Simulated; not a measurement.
# CdCa, PBE: a self-consistent calculation at fixed positions

Program: an electronic-structure code (development build), plane waves with its own PAW datasets. The cell is a known structure type with other elements put in, then strained and with its atoms displaced. It was generated, and needn't be a real material.

## Input

Lengths are in Å, energies in eV and positions fractional. Keys for the starting density, mixing and convergence are left out.

```yaml
crystal:
  lattice:
    - [0.017932, 2.901783, 2.977858]
    - [3.028556, -0.028014, 3.023805]
    - [3.000739, 2.919913, -0.000198]
  atoms:
    - { symbol: Cd, position: [0.003855, 0.007719, 0.989763] }
    - { symbol: Ca, position: [0.254842, 0.246588, 0.252945] }
kpoints:
  mp_grid: { grid: [5, 5, 5], shift: [0.0, 0.5, 0.0] }
magnetization:
  spin_polarized: false
scf:
  occupations: { method: fermi_dirac }
  lower_state_search: "off"
hamiltonian:
  pseudopotentials: { kind: paw }
  xc: pbe
basis:
  ecutwfc: 420
```

## Result

- Free energy: -10069.0093 eV per cell, -5034.5047 eV per atom (its zero depends on the PAW datasets)
- Energy extrapolated to zero smearing: -10068.9922 eV per cell
- Valence electrons: 30
- k-points at the start of the run: 63
- Spin: not polarised

Electrons near each atom are the smooth valence density's integral over a sphere (radii in Å: Cd 1.40, Ca 1.40). The spheres may overlap, only waves up to 11 Å⁻¹ are summed, and the values aren't ionic charges.

| Atom | Electrons |
|---|---|
| Cd 1 | 19.04 |
| Ca 2 | 8.81 |

Long-wave Fourier components of the smooth valence density, as its integral over the cell times exp(-iG·r), in electrons:

| h k l | d, Å | Re | Im |
|---|---|---|---|
| 0 1 0 | 3.476 | 14.8 | -6.94 |
| 0 0 1 | 3.434 | 14.5 | -5.22 |
| 1 1 1 | 3.432 | 14.8 | 6.04 |
| 1 0 0 | 3.405 | 14.3 | -6.48 |
| 0 1 1 | 3.005 | 7.81 | 0.19 |
| 1 1 0 | 3.000 | 7.77 | -0.93 |
| 1 0 1 | 2.925 | 7.66 | 0.80 |
| 1 2 1 | 2.140 | 13.9 | -0.59 |
| 0 1 -1 | 2.111 | 13.7 | -0.95 |
| 1 0 -1 | 2.107 | 13.7 | -0.91 |
| 1 -1 0 | 2.099 | 13.6 | 0.04 |
| 1 1 2 | 2.093 | 13.6 | 0.36 |
| 2 1 1 | 2.078 | 13.5 | -0.54 |
| 1 2 0 | 1.821 | 7.98 | 2.09 |

This state isn't known to be the ground state.
